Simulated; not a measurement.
# Nb2Ti2O6, PBE +U: a self-consistent calculation at fixed positions

Program: an electronic-structure code (development build), plane waves with its own PAW datasets. The cell is a known structure type with other elements put in, at an estimated volume. It was generated, and needn't be a real material.

## Input

Lengths are in Å, energies in eV and positions fractional. Keys for the starting density, mixing and convergence are left out.

```yaml
crystal:
  lattice:
    - [5.15810768, 0.0, 0.0]
    - [-2.57905434, 4.46705309, 0.0]
    - [0.0, -2.97803176, 4.27447059]
  atoms:
    - { symbol: Nb, position: [0.0, 0.0, 0.0], spin: 1.0 }
    - { symbol: Nb, position: [0.5, 0.0, 0.5], spin: 1.0 }
    - { symbol: Ti, position: [0.22021, 0.44042, 0.66063], spin: -1.0 }
    - { symbol: Ti, position: [0.72021, 0.44042, 0.16063], spin: -1.0 }
    - { symbol: O, position: [0.39873, 0.92176, 0.85549] }
    - { symbol: O, position: [0.93373, 0.33246, 0.85549] }
    - { symbol: O, position: [0.52303, 0.45676, 0.85549] }
    - { symbol: O, position: [0.43373, 0.45676, 0.35549] }
    - { symbol: O, position: [0.02303, 0.92176, 0.35549] }
    - { symbol: O, position: [0.89873, 0.33246, 0.35549] }
kpoints:
  mp_grid: { grid: [4, 5, 4], shift: [0.0, 0.5, 0.0] }
magnetization:
  spin_polarized: true
scf:
  occupations: { method: fermi_dirac, width: 0.0519 }
hamiltonian:
  pseudopotentials: { kind: paw }
  xc: pbe
  hubbard: { projectors: atomic, sites: [{ species: Ti, l: d, u_eff: 5.37 }] }
basis:
  ecutwfc: 420
```

## Result

- Free energy: -17500.1103 eV per cell, -1750.0110 eV per atom (its zero depends on the PAW datasets)
- Energy extrapolated to zero smearing: -17500.0969 eV per cell
- Valence electrons: 86
- k-points at the start of the run: 42
- Spin: collinear
- Total spin moment of the cell: about 0.0 μB

Electrons near each atom are the smooth valence density's integral over a sphere (radii in Å: Nb 1.40, Ti 1.40, O 0.95). The spheres may overlap, only waves up to 11 Å⁻¹ are summed, and the values aren't ionic charges. The spin moments are the program's own, from other spheres that don't overlap.

| Atom | Electrons | Spin moment, μB |
|---|---|---|
| Nb 1 | 11.57 | 0.91 |
| Nb 2 | 11.58 | -0.91 |
| Ti 3 | 13.12 | 0.08 |
| Ti 4 | 13.12 | -0.07 |
| O 5 | 5.89 | 0.00 |
| O 6 | 5.89 | 0.00 |
| O 7 | 5.89 | 0.00 |
| O 8 | 5.89 | 0.00 |
| O 9 | 5.89 | 0.00 |
| O 10 | 5.89 | 0.00 |

Long-wave Fourier components of the smooth valence density, as its integral over the cell times exp(-iG·r), in electrons:

| h k l | d, Å | Re | Im |
|---|---|---|---|
| 1 -1 1 | 3.665 | -4.80 | -12.7 |
| 0 1 0 | 3.665 | -4.80 | -12.7 |
| 1 0 -1 | 3.665 | -4.80 | 12.7 |
| 0 1 -2 | 2.604 | 16.9 | -2.82 |
| 1 0 1 | 2.604 | 16.9 | 2.82 |
| 1 -1 -1 | 2.604 | 16.9 | -2.82 |
| 1 1 -1 | 2.579 | 15.2 | 0.00 |
| 1 -2 1 | 2.579 | 15.2 | 0.00 |
| 2 -1 0 | 2.579 | 15.2 | 0.00 |
| 1 -2 2 | 2.208 | 7.91 | -6.19 |
| 1 1 0 | 2.208 | 7.91 | -6.19 |
| 1 1 -2 | 2.208 | -7.91 | -6.19 |
| 1 -2 0 | 2.208 | -7.91 | -6.18 |
| 2 -1 -1 | 2.208 | 7.91 | 6.19 |

This state isn't known to be the ground state.
